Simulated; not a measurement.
# Na4Mg2Pb2, r2SCAN: a self-consistent calculation at fixed positions

Program: an electronic-structure code (development build), plane waves with its own PAW datasets. The cell is a known structure type with other elements put in, at an estimated volume, with no exact symmetry. It was generated, and needn't be a real material.

## Input

Lengths are in Å, energies in eV and positions fractional. Keys for the starting density, mixing and convergence are left out.

```yaml
crystal:
  lattice:
    - [5.22160563, -0.05111382, -0.11598887]
    - [-2.65506841, 4.56129578, -0.00859166]
    - [-0.2308657, -0.1530369, 10.10737174]
  atoms:
    - { symbol: Na, position: [0.315549, 0.680633, 0.586843] }
    - { symbol: Na, position: [0.69004, 0.335045, 0.051935] }
    - { symbol: Na, position: [0.327242, 0.650331, 0.912779] }
    - { symbol: Na, position: [0.597174, 0.286587, 0.389322] }
    - { symbol: Mg, position: [0.045437, 0.035621, 0.226463] }
    - { symbol: Mg, position: [0.043923, 0.966277, 0.757754] }
    - { symbol: Pb, position: [0.308291, 0.660774, 0.212256] }
    - { symbol: Pb, position: [0.668536, 0.332579, 0.744341] }
kpoints:
  mp_grid: { grid: [4, 4, 2], shift: [0.0, 0.0, 0.0] }
magnetization:
  spin_polarized: false
scf:
  occupations: { method: fermi_dirac }
  lower_state_search: "off"
hamiltonian:
  pseudopotentials: { kind: paw }
  xc: r2scan
basis:
  ecutwfc: 500
```

## Result

- Free energy: -33650.0992 eV per cell, -4206.2624 eV per atom (its zero depends on the PAW datasets)
- Energy extrapolated to zero smearing: -33650.0788 eV per cell
- Valence electrons: 84
- k-points at the start of the run: 20
- Spin: not polarised

Electrons near each atom are the smooth valence density's integral over a sphere (radii in Å: Na 1.40, Mg 1.40, Pb 1.40). The spheres may overlap, only waves up to 11 Å⁻¹ are summed, and the values aren't ionic charges.

| Atom | Electrons |
|---|---|
| Na 1 | 8.22 |
| Na 2 | 8.27 |
| Na 3 | 8.28 |
| Na 4 | 8.22 |
| Mg 5 | 8.79 |
| Mg 6 | 8.80 |
| Pb 7 | 12.15 |
| Pb 8 | 12.16 |

Long-wave Fourier components of the smooth valence density, as the integral over the cell of the density times exp(-iG·r), in electrons:

| h k l | d, Å | Re | Im |
|---|---|---|---|
| 0 0 1 | 10.096 | 6.05 | 1.13 |
| 0 0 2 | 5.048 | -22.8 | -4.55 |
| 1 -1 0 | 4.562 | -12.2 | -5.54 |
| 0 1 0 | 4.534 | -8.06 | -1.23 |
| 1 0 0 | 4.482 | -8.71 | -7.44 |
| 1 -1 -1 | 4.196 | -7.58 | 3.77 |
| 0 1 -1 | 4.184 | -3.11 | 2.30 |
| 1 0 -1 | 4.181 | 8.51 | 0.44 |
| 1 -1 1 | 4.120 | 6.36 | 1.39 |
| 0 1 1 | 4.089 | -2.77 | -0.31 |
| 1 0 1 | 4.017 | -3.14 | 0.69 |
| 1 0 -2 | 3.446 | -9.20 | 8.01 |
| 1 -1 -2 | 3.427 | -17.0 | 2.36 |
| 0 1 -2 | 3.425 | -18.0 | -0.02 |

This state isn't known to be the ground state.
